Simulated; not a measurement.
# Ir3ErB2, r2SCAN: a self-consistent calculation at fixed positions

Program: an electronic-structure code (development build), plane waves with its own PAW datasets. The cell is a known structure type with other elements put in, at an estimated volume. It was generated, and needn't be a real material.

## Input

Lengths are in Å, energies in eV and positions fractional. Keys for the starting density, mixing and convergence are left out.

```yaml
crystal:
  lattice:
    - [2.656621, 4.601399, 0.0]
    - [-2.656621, 4.601399, 0.0]
    - [0.0, 0.0, 3.149526]
  atoms:
    - { symbol: Ir, position: [0.5, 0.5, 0.5] }
    - { symbol: Ir, position: [0.5, 0.0, 0.5] }
    - { symbol: Ir, position: [0.0, 0.5, 0.5] }
    - { symbol: Er, position: [0.0, 0.0, 0.0] }
    - { symbol: B, position: [0.3333, 0.3334, 0.0] }
    - { symbol: B, position: [0.6666, 0.6667, 0.0] }
kpoints:
  mp_grid: { grid: [4, 4, 6], shift: [0.0, 0.0, 0.5] }
magnetization:
  spin_polarized: false
scf:
  occupations: { method: fermi_dirac }
  lower_state_search: "off"
hamiltonian:
  pseudopotentials: { kind: paw }
  xc: r2scan
basis:
  ecutwfc: 500
```

## Result

- Free energy: -48259.9242 eV per cell, -8043.3207 eV per atom (its zero depends on the PAW datasets)
- Energy extrapolated to zero smearing: -48259.7045 eV per cell
- Valence electrons: 79
- k-points at the start of the run: 21
- Spin: not polarised

Electrons near each atom are the smooth valence density's integral over a sphere (radii in Å: Ir 1.40, Er 1.40, B 1.15). The spheres may overlap, only waves up to 11 Å⁻¹ are summed, and the values aren't ionic charges.

| Atom | Electrons |
|---|---|
| Ir 1 | 16.52 |
| Ir 2 | 16.52 |
| Ir 3 | 16.52 |
| Er 4 | 20.08 |
| B 5 | 3.25 |
| B 6 | 3.25 |

Long-wave Fourier components of the smooth valence density, as its integral over the cell times exp(-iG·r), in electrons:

| h k l | d, Å | Re | Im |
|---|---|---|---|
| 0 1 0 | 4.601 | 2.46 | 0.00 |
| 1 0 0 | 4.601 | 2.46 | 0.00 |
| 1 1 0 | 4.601 | 2.46 | 0.00 |
| 0 0 1 | 3.150 | -13.4 | 0.00 |
| 1 -1 0 | 2.657 | 6.54 | 0.00 |
| 1 2 0 | 2.657 | 6.54 | 0.00 |
| 2 1 0 | 2.657 | 6.54 | 0.00 |
| 0 1 1 | 2.599 | 20.5 | 0.00 |
| 0 1 -1 | 2.599 | 20.5 | 0.00 |
| 1 0 1 | 2.599 | 20.5 | 0.00 |
| 1 0 -1 | 2.599 | 20.5 | 0.00 |
| 1 1 1 | 2.599 | 20.5 | 0.00 |
| 1 1 -1 | 2.599 | 20.5 | 0.00 |
| 0 2 0 | 2.301 | 32.5 | 0.00 |

A later search on this cell and these settings reached a state 14 meV per atom lower, so the state above isn't the ground state.
